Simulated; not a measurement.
# Pd2InDy, PBEsol: a self-consistent calculation at fixed positions

Program: an electronic-structure code (development build), plane waves with its own PAW datasets. The cell is strained, with displaced atoms. It was generated, and needn't be a real material.

## Input

Lengths are in Å, energies in eV and positions fractional. Keys for the starting density, mixing and convergence are left out.

```yaml
crystal:
  lattice:
    - [-0.047286, 3.349725, 3.347356]
    - [3.441252, -0.09683, 3.3969]
    - [3.421049, 3.379067, -0.076627]
  atoms:
    - { symbol: Pd, position: [0.269177, 0.245627, 0.236758] }
    - { symbol: Pd, position: [0.756452, 0.757763, 0.744946] }
    - { symbol: In, position: [0.989464, 0.011699, 0.984068] }
    - { symbol: Dy, position: [0.525274, 0.475142, 0.504384] }
kpoints:
  mp_grid: { grid: [5, 5, 5], shift: [0.5, 0.0, 0.5] }
magnetization:
  spin_polarized: false
scf:
  occupations: { method: gaussian, width: 0.0693 }
  lower_state_search: "off"
hamiltonian:
  pseudopotentials: { kind: paw }
  xc: pbesol
basis:
  ecutwfc: 420
```

## Result

- Free energy: -29833.9171 eV per cell, -7458.4793 eV per atom (its zero depends on the PAW datasets)
- Energy extrapolated to zero smearing: -29833.8410 eV per cell
- Valence electrons: 69
- k-points at the start of the run: 63
- Spin: not polarised

Electrons near each atom are the smooth valence density's integral over a sphere (radii in Å: Pd 1.40, In 1.40, Dy 1.40). The spheres may overlap, only waves up to 11 Å⁻¹ are summed, and the values aren't ionic charges.

| Atom | Electrons |
|---|---|
| Pd 1 | 17.23 |
| Pd 2 | 17.24 |
| In 3 | 11.48 |
| Dy 4 | 17.96 |

Long-wave Fourier components of the smooth valence density, as its integral over the cell times exp(-iG·r), in electrons:

| h k l | d, Å | Re | Im |
|---|---|---|---|
| 0 1 0 | 4.020 | -4.48 | -3.05 |
| 0 0 1 | 3.989 | -5.02 | 1.39 |
| 1 0 0 | 3.942 | -6.63 | 3.06 |
| 1 1 1 | 3.870 | -6.34 | 1.31 |
| 0 1 1 | 3.454 | -3.50 | 0.81 |
| 1 0 1 | 3.411 | -3.79 | -0.57 |
| 1 1 0 | 3.409 | -3.33 | 2.24 |
| 0 1 -1 | 2.457 | 35.9 | -0.41 |
| 1 -1 0 | 2.451 | 35.4 | -3.82 |
| 1 0 -1 | 2.437 | 35.6 | -4.23 |
| 1 2 1 | 2.416 | 35.4 | 0.61 |
| 1 1 2 | 2.403 | 35.2 | 0.98 |
| 2 1 1 | 2.367 | 34.4 | -3.14 |
| 0 2 1 | 2.092 | -5.35 | -2.87 |

This state isn't known to be the ground state.
